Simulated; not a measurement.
# Ge3Rh3Dy3, a composed functional +U: a self-consistent calculation at fixed positions

Program: an electronic-structure code (development build), plane waves with its own PAW datasets. The cell is a known structure type with other elements put in, at an estimated volume. It was generated, and needn't be a real material.

## Input

Lengths are in Å, energies in eV and positions fractional. Keys for the starting density, mixing and convergence are left out.

```yaml
crystal:
  lattice:
    - [3.566007, 6.176502, 0.0]
    - [-3.566007, 6.176502, 0.0]
    - [0.0, 0.0, 3.775476]
  atoms:
    - { symbol: Ge, position: [0.74758, 0.25242, 0.0] }
    - { symbol: Ge, position: [0.25242, 0.0, 0.0] }
    - { symbol: Ge, position: [0.0, 0.74758, 0.0] }
    - { symbol: Rh, position: [0.0, 0.0, 0.5] }
    - { symbol: Rh, position: [0.3333, 0.3334, 0.0] }
    - { symbol: Rh, position: [0.6667, 0.6666, 0.0] }
    - { symbol: Dy, position: [0.40915, 0.59085, 0.5] }
    - { symbol: Dy, position: [0.59085, 0.0, 0.5] }
    - { symbol: Dy, position: [0.0, 0.40915, 0.5] }
kpoints:
  mp_grid: { grid: [3, 3, 5], shift: [0.0, 0.0, 0.5] }
magnetization:
  spin_polarized: false
scf:
  occupations: { method: fermi_dirac }
hamiltonian:
  pseudopotentials: { kind: paw }
  xc: { exchange: { rpbe: 0.61, b88: 0.39 }, correlation: pbesol }
  hubbard:
    projectors: all-electron-ortho-atomic
    sites: [{ species: Dy, l: f, u_eff: 6.55 }]
basis:
  ecutwfc: 420
```

## Result

- Free energy: -64093.9910 eV per cell, -7121.5546 eV per atom (its zero depends on the PAW datasets)
- Energy extrapolated to zero smearing: -64093.8868 eV per cell
- Valence electrons: 153
- k-points at the start of the run: 23 (the crystal's symmetry wasn't imposed)
- Spin: not polarised

Electrons near each atom are the smooth valence density's integral over a sphere (radii in Å: Ge 1.40, Rh 1.40, Dy 1.40). The spheres may overlap, only waves up to 11 Å⁻¹ are summed, and the values aren't ionic charges.

| Atom | Electrons |
|---|---|
| Ge 1 | 13.08 |
| Ge 2 | 13.08 |
| Ge 3 | 13.08 |
| Rh 4 | 16.50 |
| Rh 5 | 16.38 |
| Rh 6 | 16.38 |
| Dy 7 | 18.16 |
| Dy 8 | 18.16 |
| Dy 9 | 18.16 |

Eigenvalues of the Hubbard occupation matrices (for one spin):

- Dy 7 4f: 0.00 0.00 0.96 0.98 0.98 0.99 0.99
- Dy 8 4f: 0.00 0.00 0.96 0.98 0.98 0.99 0.99
- Dy 9 4f: 0.00 0.00 0.96 0.98 0.98 0.99 0.99

Long-wave Fourier components of the smooth valence density, as the integral over the cell of the density times exp(-iG·r), in electrons:

| h k l | d, Å | Re | Im |
|---|---|---|---|
| 0 1 0 | 6.176 | 0.17 | 0.00 |
| 1 0 0 | 6.176 | 0.19 | 0.00 |
| 1 1 0 | 6.176 | 0.19 | 0.00 |
| 0 0 1 | 3.776 | 1.17 | 0.00 |
| 1 -1 0 | 3.566 | 7.69 | 6.89 |
| 1 2 0 | 3.566 | 7.69 | 6.89 |
| 2 1 0 | 3.566 | 7.70 | -6.89 |
| 0 1 1 | 3.221 | -3.95 | 0.00 |
| 0 1 -1 | 3.221 | -3.95 | 0.00 |
| 1 0 1 | 3.221 | -3.94 | 0.00 |
| 1 0 -1 | 3.221 | -3.94 | 0.00 |
| 1 1 1 | 3.221 | -3.94 | 0.00 |
| 1 1 -1 | 3.221 | -3.94 | 0.00 |
| 0 2 0 | 3.088 | 14.0 | 0.00 |

This state isn't known to be the ground state. Spin polarisation was switched off, and a magnetic state may lie much lower.
